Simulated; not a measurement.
# Au, r2SCAN50: a self-consistent calculation at fixed positions

Program: an electronic-structure code (development build), plane waves with its own PAW datasets. The system is an isolated atom, molecule or cluster in a periodic box.

## Input

Lengths are in Å, energies in eV and positions fractional. Keys for the starting density, mixing and convergence are left out.

```yaml
crystal:
  lattice:
    - [9.806349, 0.0, 0.0]
    - [0.0, 9.536205, 0.0]
    - [0.0, 0.0, 9.67506]
  atoms:
    - { symbol: Au, position: [0.5, 0.5, 0.5], spin: 1.0 }
kpoints:
  mp_grid: { grid: [1, 1, 1], shift: [0, 0, 0] }
magnetization:
  spin_polarized: true
scf:
  occupations: { method: fermi_dirac }
hamiltonian:
  pseudopotentials: { kind: paw }
  xc: r2scan50
basis:
  ecutwfc: 500
```

## Result

- Free energy: -13154.7220 eV per cell, -13154.7220 eV per atom (its zero depends on the PAW datasets)
- Energy extrapolated to zero smearing: -13154.7220 eV per cell
- Valence electrons: 19
- k-points at the start of the run: 1
- Spin: collinear
- Total spin moment of the cell: about 1.0 μB

Electrons near each atom are the smooth valence density's integral over a sphere (radii in Å: Au 1.40). The spheres may overlap, only waves up to 11 Å⁻¹ are summed, and the values aren't ionic charges. The spin moments are the program's own, from other spheres that don't overlap.

| Atom | Electrons | Spin moment, μB |
|---|---|---|
| Au 1 | 17.62 | 1.00 |

Long-wave Fourier components of the smooth valence density, as its integral over the cell times exp(-iG·r), in electrons:

| h k l | d, Å | Re | Im |
|---|---|---|---|
| 1 0 0 | 9.806 | -18.1 | 0.00 |
| 0 0 1 | 9.675 | -18.1 | 0.00 |
| 0 1 0 | 9.536 | -18.0 | 0.00 |
| 1 0 1 | 6.887 | 17.2 | 0.00 |
| 1 0 -1 | 6.887 | 17.2 | 0.00 |
| 1 1 0 | 6.837 | 17.2 | 0.00 |
| 1 -1 0 | 6.837 | 17.2 | 0.00 |
| 0 1 1 | 6.792 | 17.2 | 0.00 |
| 0 1 -1 | 6.792 | 17.2 | 0.00 |
| 1 1 1 | 5.583 | -16.4 | 0.00 |
| 1 1 -1 | 5.583 | -16.4 | 0.00 |
| 1 -1 1 | 5.583 | -16.4 | 0.00 |
| 1 -1 -1 | 5.583 | -16.4 | 0.00 |
| 2 0 0 | 4.903 | 15.7 | 0.00 |

This state isn't known to be the ground state.
